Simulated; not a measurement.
# Ba2ReO6Ag, a composed functional: a self-consistent calculation at fixed positions

Program: an electronic-structure code (development build), plane waves with its own PAW datasets. The cell is a known structure type with other elements put in, then strained and with its atoms displaced. It was generated, and needn't be a real material.

## Input

Lengths are in Å, energies in eV and positions fractional. Keys for the starting density, mixing and convergence are left out.

```yaml
crystal:
  lattice:
    - [-0.096144, 4.167838, 4.164232]
    - [3.974553, 0.060926, 4.007162]
    - [4.044912, 4.081127, -0.009433]
  atoms:
    - { symbol: Ba, position: [0.250503, 0.261545, 0.256218] }
    - { symbol: Ba, position: [0.754211, 0.75811, 0.741213] }
    - { symbol: Re, position: [0.015494, 0.000596, 0.003271] }
    - { symbol: O, position: [0.732887, 0.259202, 0.251379] }
    - { symbol: O, position: [0.232781, 0.764724, 0.26783] }
    - { symbol: O, position: [0.241064, 0.746935, 0.766786] }
    - { symbol: O, position: [0.790648, 0.236854, 0.740421] }
    - { symbol: O, position: [0.243186, 0.271399, 0.754784] }
    - { symbol: O, position: [0.751563, 0.749348, 0.27179] }
    - { symbol: Ag, position: [0.497976, 0.510733, 0.521862] }
kpoints:
  mp_grid: { grid: [4, 4, 4], shift: [0.5, 0.5, 0.5] }
magnetization:
  spin_polarized: false
scf:
  occupations: { method: fermi_dirac }
  lower_state_search: "off"
hamiltonian:
  pseudopotentials: { kind: paw }
  xc: { exchange: r2scan, correlation: pbe }
basis:
  ecutwfc: 500
```

## Result

- Free energy: -33824.6297 eV per cell, -3382.4630 eV per atom (its zero depends on the PAW datasets)
- Energy extrapolated to zero smearing: -33824.5417 eV per cell
- Valence electrons: 90
- k-points at the start of the run: 32
- Spin: not polarised

Electrons near each atom are the smooth valence density's integral over a sphere (radii in Å: Ba 1.40, Re 1.40, O 0.95, Ag 1.40). The spheres may overlap, only waves up to 11 Å⁻¹ are summed, and the values aren't ionic charges.

| Atom | Electrons |
|---|---|
| Ba 1 | 7.39 |
| Ba 2 | 7.39 |
| Re 3 | 13.85 |
| O 4 | 5.68 |
| O 5 | 5.72 |
| O 6 | 5.76 |
| O 7 | 5.73 |
| O 8 | 5.72 |
| O 9 | 5.71 |
| Ag 10 | 18.71 |

Long-wave Fourier components of the smooth valence density, as its integral over the cell times exp(-iG·r), in electrons:

| h k l | d, Å | Re | Im |
|---|---|---|---|
| 1 0 0 | 4.842 | -2.47 | -1.38 |
| 0 0 1 | 4.708 | -6.02 | 1.92 |
| 1 1 1 | 4.692 | -3.22 | 1.60 |
| 0 1 0 | 4.600 | -4.92 | 1.04 |
| 1 0 1 | 4.092 | 24.8 | -2.39 |
| 1 1 0 | 4.086 | 24.8 | -0.68 |
| 0 1 1 | 4.055 | 24.4 | -3.77 |
| 2 1 1 | 2.945 | 17.8 | -1.08 |
| 1 0 -1 | 2.939 | 17.5 | -1.46 |
| 1 -1 0 | 2.888 | 17.7 | 0.97 |
| 1 1 2 | 2.873 | 16.4 | -5.71 |
| 0 1 -1 | 2.841 | 17.0 | 0.54 |
| 1 2 1 | 2.821 | 16.4 | -3.94 |
| 2 1 0 | 2.517 | -2.48 | -1.19 |

This state isn't known to be the ground state.
